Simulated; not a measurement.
# NiCl2, r2SCAN +U: a self-consistent calculation at fixed positions

Program: an electronic-structure code (development build), plane waves with its own PAW datasets. The cell is a known structure type with other elements put in, then strained and with its atoms displaced. It was generated, and needn't be a real material.

## Input

Lengths are in Å, energies in eV and positions fractional. Keys for the starting density, mixing and convergence are left out.

```yaml
crystal:
  lattice:
    - [1.759048, 3.124169, 0.050793]
    - [-1.735143, 3.110368, 0.018391]
    - [0.045337, -2.012465, 5.901457]
  atoms:
    - { symbol: Ni, position: [0.026543, 0.979715, 0.022709], spin: 2.0 }
    - { symbol: Cl, position: [0.252956, 0.292908, 0.774933] }
    - { symbol: Cl, position: [0.721945, 0.726808, 0.261221] }
kpoints:
  mp_grid: { grid: [6, 6, 3], shift: [0.0, 0.5, 0.0] }
magnetization:
  spin_polarized: true
scf:
  occupations: { method: fermi_dirac, width: 0.1394 }
hamiltonian:
  pseudopotentials: { kind: paw }
  xc: r2scan
  hubbard:
    sites: [{ species: Ni, l: d, u_eff: 1.39 }]
    projectors: all-electron-ortho-atomic
basis:
  ecutwfc: 500
```

## Result

- Free energy: -8015.0527 eV per cell, -2671.6842 eV per atom (its zero depends on the PAW datasets)
- Energy extrapolated to zero smearing: -8015.0527 eV per cell
- Valence electrons: 32
- k-points at the start of the run: 54
- Spin: collinear
- Total spin moment of the cell: about 2.0 μB

Electrons near each atom are the smooth valence density's integral over a sphere (radii in Å: Ni 1.38, Cl 1.28). The spheres may overlap, only waves up to 11 Å⁻¹ are summed, and the values aren't ionic charges. The spin moments are the program's own, from other spheres that don't overlap.

| Atom | Electrons | Spin moment, μB |
|---|---|---|
| Ni 1 | 17.02 | 1.66 |
| Cl 2 | 6.22 | 0.13 |
| Cl 3 | 6.23 | 0.14 |

Eigenvalues of the Hubbard occupation matrices (spin up; spin down):

- Ni 1 3d: 1.00 1.00 1.00 1.00 1.00; 0.15 0.20 1.00 1.00 1.00

Long-wave Fourier components of the smooth valence density, as its integral over the cell times exp(-iG·r), in electrons:

| h k l | d, Å | Re | Im |
|---|---|---|---|
| 0 0 1 | 5.923 | 16.7 | -2.37 |
| 1 1 -1 | 3.058 | 15.3 | 1.64 |
| 1 0 0 | 3.027 | 12.6 | -2.29 |
| 0 1 0 | 2.992 | 11.8 | 1.80 |
| 1 1 0 | 2.961 | 6.80 | -0.64 |
| 0 0 2 | 2.961 | 6.18 | -2.23 |
| 0 1 -1 | 2.879 | 6.18 | 3.20 |
| 1 0 -1 | 2.868 | 6.72 | -1.59 |
| 1 0 1 | 2.550 | 17.0 | -3.96 |
| 1 1 -2 | 2.525 | 16.9 | 4.22 |
| 0 1 1 | 2.502 | 17.0 | -1.04 |
| 1 1 1 | 2.369 | 9.98 | -1.99 |
| 0 1 -2 | 2.315 | 11.1 | 4.76 |
| 1 0 -2 | 2.288 | 11.4 | 1.34 |

This state isn't known to be the ground state.
